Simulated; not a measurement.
# NiAsO4, a composed functional: a self-consistent calculation at fixed positions

Program: an electronic-structure code (development build), plane waves with its own PAW datasets. The cell is a known structure type with other elements put in, at an estimated volume. It was generated, and needn't be a real material.

## Input

Lengths are in Å, energies in eV and positions fractional. Keys for the starting density, mixing and convergence are left out.

```yaml
crystal:
  lattice:
    - [-2.39589792, 2.39589792, 3.24668639]
    - [2.39589792, -2.39589792, 3.24668639]
    - [2.39589792, 2.39589792, -3.24668639]
  atoms:
    - { symbol: Ni, position: [0.0, 0.0, 0.0] }
    - { symbol: As, position: [0.25, 0.75, 0.5] }
    - { symbol: O, position: [0.389, 0.35, 0.503] }
    - { symbol: O, position: [0.65, 0.153, 0.039] }
    - { symbol: O, position: [0.847, 0.886, 0.497] }
    - { symbol: O, position: [0.114, 0.611, 0.961] }
kpoints:
  mp_grid: { grid: [3, 3, 3], shift: [0, 0, 0] }
magnetization:
  spin_polarized: false
scf:
  occupations: { method: fermi_dirac }
hamiltonian:
  pseudopotentials: { kind: paw }
  xc: { exchange: pbe, correlation: pbe, exx: { coeff: 0.207 } }
basis:
  ecutwfc: 420
```

## Result

The hybrid ran on the mesh above. Its free energy and density were then corrected to a 5×5×5 mesh, by adding the change that a PBE run showed between the two meshes.

- Free energy: -12953.7788 eV per cell, -2158.9631 eV per atom (its zero depends on the PAW datasets)
- Valence electrons: 57
- k-points at the start of the run: 6
- Spin: not polarised

Electrons near each atom are the smooth valence density's integral over a sphere (radii in Å: Ni 1.38, As 1.40, O 0.95). The spheres may overlap, only waves up to 11 Å⁻¹ are summed, and the values aren't ionic charges.

| Atom | Electrons |
|---|---|
| Ni 1 | 18.41 |
| As 2 | 13.98 |
| O 3 | 5.49 |
| O 4 | 5.49 |
| O 5 | 5.49 |
| O 6 | 5.49 |

Long-wave Fourier components of the smooth valence density, as its integral over the cell times exp(-iG·r), in electrons:

| h k l | d, Å | Re | Im |
|---|---|---|---|
| 0 1 0 | 3.856 | 14.6 | 9.44 |
| 0 1 -1 | 3.856 | 14.6 | -9.44 |
| 1 0 0 | 3.856 | 14.6 | -9.44 |
| 1 0 -1 | 3.856 | 14.6 | 9.44 |
| 0 0 1 | 3.388 | 3.52 | 0.00 |
| 1 -1 0 | 3.388 | 3.52 | 0.00 |
| 1 1 -1 | 3.247 | 5.19 | 0.00 |
| 1 -1 1 | 2.396 | 6.08 | 0.00 |
| 1 -1 -1 | 2.396 | 6.08 | 0.00 |
| 0 2 -1 | 2.344 | 20.0 | -14.0 |
| 1 1 0 | 2.344 | 20.0 | 14.0 |
| 1 1 -2 | 2.344 | 20.0 | 14.0 |
| 2 0 -1 | 2.344 | 20.0 | -14.0 |
| 2 -1 -1 | 2.035 | 12.7 | -8.21 |

This state isn't known to be the ground state.
